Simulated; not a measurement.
# Bi4MnS7F, PBE +U: a self-consistent calculation at fixed positions

Program: an electronic-structure code (development build), plane waves with its own PAW datasets. The cell is a crystal's, with a point defect. It was generated, and needn't be a real material.

## Input

Lengths are in Å, energies in eV and positions fractional. Keys for the starting density, mixing and convergence are left out.

```yaml
crystal:
  lattice:
    - [-0.002496, 4.118161, -0.001264]
    - [6.696688, -2.063141, 0.01202]
    - [3.1038, 0.001748, -11.83989]
  atoms:
    - { symbol: Bi, position: [0.133451, 0.240193, 0.068549] }
    - { symbol: Bi, position: [0.888306, 0.751607, 0.927289] }
    - { symbol: Bi, position: [0.309589, 0.635392, 0.342458] }
    - { symbol: Bi, position: [0.719741, 0.347986, 0.65536] }
    - { symbol: Mn, position: [0.986432, 0.002575, 0.5082], spin: 4.5 }
    - { symbol: S, position: [0.923037, 0.923486, 0.300491] }
    - { symbol: S, position: [0.024241, 0.039667, 0.692299] }
    - { symbol: S, position: [0.245413, 0.521094, 0.849286] }
    - { symbol: S, position: [0.730418, 0.487409, 0.137818] }
    - { symbol: S, position: [0.335627, 0.697383, 0.554874] }
    - { symbol: S, position: [0.630468, 0.298755, 0.4537] }
    - { symbol: S, position: [0.546237, 0.000898, 0.002766] }
    - { symbol: F, position: [0.549166, 0.04034, 0.216893] }
kpoints:
  mp_grid: { grid: [5, 3, 2], shift: [0.0, 0.5, 0.5] }
magnetization:
  spin_polarized: true
scf:
  occupations: { method: fermi_dirac }
  lower_state_search: "off"
hamiltonian:
  pseudopotentials: { kind: paw }
  xc: pbe
  hubbard:
    projectors: all-electron-ortho-atomic
    sites: [{ species: Mn, l: d, u_eff: 2.55 }]
total_charge: 1
basis:
  ecutwfc: 420
```

## Result

- Free energy: -60615.5959 eV per cell, -4662.7381 eV per atom (its zero depends on the PAW datasets)
- Energy extrapolated to zero smearing: -60615.4849 eV per cell
- Valence electrons: 123
- k-points at the start of the run: 15
- Spin: collinear
- Total spin moment of the cell: about 4.0 μB

Electrons near each atom are the smooth valence density's integral over a sphere (radii in Å: Bi 1.40, Mn 1.40, S 1.32, F 0.96). The spheres may overlap, only waves up to 11 Å⁻¹ are summed, and the values aren't ionic charges. The spin moments are the program's own, from other spheres that don't overlap.

| Atom | Electrons | Spin moment, μB |
|---|---|---|
| Bi 1 | 12.51 | 0.00 |
| Bi 2 | 12.54 | 0.00 |
| Bi 3 | 12.53 | -0.01 |
| Bi 4 | 12.55 | 0.02 |
| Mn 5 | 13.75 | 4.18 |
| S 6 | 5.12 | -0.17 |
| S 7 | 5.23 | -0.05 |
| S 8 | 5.10 | -0.03 |
| S 9 | 5.12 | -0.04 |
| S 10 | 5.13 | -0.05 |
| S 11 | 5.20 | -0.05 |
| S 12 | 5.14 | -0.05 |
| F 13 | 6.60 | -0.14 |

Eigenvalues of the Hubbard occupation matrices (spin up; spin down):

- Mn 5 3d: 0.94 0.99 0.99 0.99 1.00; 0.02 0.04 0.04 0.09 0.16

Long-wave Fourier components of the smooth valence density, as its integral over the cell times exp(-iG·r), in electrons:

| h k l | d, Å | Re | Im |
|---|---|---|---|
| 0 0 1 | 11.845 | -5.03 | -5.37 |
| 0 1 0 | 6.479 | 6.45 | -1.39 |
| 0 1 1 | 6.404 | -0.44 | -4.77 |
| 0 0 2 | 5.923 | 16.0 | -4.93 |
| 0 1 -1 | 5.163 | -7.15 | 5.12 |
| 0 1 2 | 5.051 | -21.8 | -5.80 |
| 0 0 3 | 3.948 | 7.87 | 7.05 |
| 1 -1 0 | 3.926 | 7.46 | 2.77 |
| 1 0 0 | 3.923 | 13.0 | 4.13 |
| 0 1 -2 | 3.909 | 37.8 | 4.75 |
| 0 1 3 | 3.827 | -30.9 | 7.15 |
| 1 -1 -1 | 3.814 | -7.32 | -5.38 |
| 1 0 1 | 3.813 | -8.87 | 8.53 |
| 1 -1 1 | 3.645 | 14.2 | 1.57 |

This state isn't known to be the ground state.
